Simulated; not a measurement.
# Y4Cr2O10, r2SCAN: a self-consistent calculation at fixed positions

Program: an electronic-structure code (development build), plane waves with its own PAW datasets. The cell is a known structure type with other elements put in, at an estimated volume. It was generated, and needn't be a real material.

## Input

Lengths are in Å, energies in eV and positions fractional. Keys for the starting density, mixing and convergence are left out.

```yaml
crystal:
  lattice:
    - [0.0, 5.447254, 0.0]
    - [5.444924, -2.723627, 0.0]
    - [2.818633, 0.0, -7.115432]
  atoms:
    - { symbol: "Y", position: [0.631, 0.2594, 0.7804] }
    - { symbol: "Y", position: [0.3716, 0.7406, 0.7196] }
    - { symbol: "Y", position: [0.369, 0.7406, 0.2196] }
    - { symbol: "Y", position: [0.6284, 0.2594, 0.2804] }
    - { symbol: Cr, position: [0.0, 0.0, 0.0] }
    - { symbol: Cr, position: [0.0, 0.0, 0.5] }
    - { symbol: O, position: [0.029, 0.38, 0.344] }
    - { symbol: O, position: [0.649, 0.62, 0.156] }
    - { symbol: O, position: [0.971, 0.62, 0.656] }
    - { symbol: O, position: [0.351, 0.38, 0.844] }
    - { symbol: O, position: [0.261, 0.836, 0.944] }
    - { symbol: O, position: [0.425, 0.164, 0.556] }
    - { symbol: O, position: [0.739, 0.164, 0.056] }
    - { symbol: O, position: [0.575, 0.836, 0.444] }
    - { symbol: O, position: [0.805, 0.0, 0.75] }
    - { symbol: O, position: [0.195, 0.0, 0.25] }
kpoints:
  mp_grid: { grid: [4, 4, 3], shift: [0.0, 0.5, 0.0] }
magnetization:
  spin_polarized: false
scf:
  occupations: { method: fermi_dirac, width: 0.0285 }
  lower_state_search: "off"
hamiltonian:
  pseudopotentials: { kind: paw }
  xc: r2scan
basis:
  ecutwfc: 500
```

## Result

- Free energy: -27904.6226 eV per cell, -1744.0389 eV per atom (its zero depends on the PAW datasets)
- Energy extrapolated to zero smearing: -27904.5842 eV per cell
- Valence electrons: 132
- k-points at the start of the run: 16
- Spin: not polarised

Electrons near each atom are the smooth valence density's integral over a sphere (radii in Å: Y 1.40, Cr 1.40, O 0.95). The spheres may overlap, only waves up to 11 Å⁻¹ are summed, and the values aren't ionic charges.

| Atom | Electrons |
|---|---|
| Y 1 | 9.45 |
| Y 2 | 9.45 |
| Y 3 | 9.45 |
| Y 4 | 9.45 |
| Cr 5 | 12.96 |
| Cr 6 | 12.96 |
| O 7 | 5.74 |
| O 8 | 5.74 |
| O 9 | 5.74 |
| O 10 | 5.74 |
| O 11 | 5.74 |
| O 12 | 5.74 |
| O 13 | 5.74 |
| O 14 | 5.74 |
| O 15 | 5.66 |
| O 16 | 5.66 |

Long-wave Fourier components of the smooth valence density, as its integral over the cell times exp(-iG·r), in electrons:

| h k l | d, Å | Re | Im |
|---|---|---|---|
| 0 1 0 | 5.062 | 27.7 | 0.00 |
| 1 0 0 | 4.797 | -1.08 | 0.00 |
| 1 -1 0 | 4.797 | -1.08 | 0.00 |
| 1 0 1 | 4.344 | -0.34 | 0.00 |
| 1 -1 -1 | 4.344 | 0.34 | 0.00 |
| 1 0 -1 | 3.690 | -1.81 | 0.00 |
| 1 -1 1 | 3.690 | 1.81 | 0.00 |
| 0 1 2 | 3.601 | 36.0 | 0.00 |
| 0 0 2 | 3.558 | -5.51 | 0.00 |
| 1 0 2 | 3.131 | 27.2 | 0.00 |
| 1 -1 -2 | 3.131 | 27.2 | 0.00 |
| 1 1 1 | 3.007 | -1.88 | 0.00 |
| 1 -2 -1 | 3.007 | 1.88 | 0.00 |
| 1 1 0 | 2.869 | 27.4 | 0.00 |

This state isn't known to be the ground state.
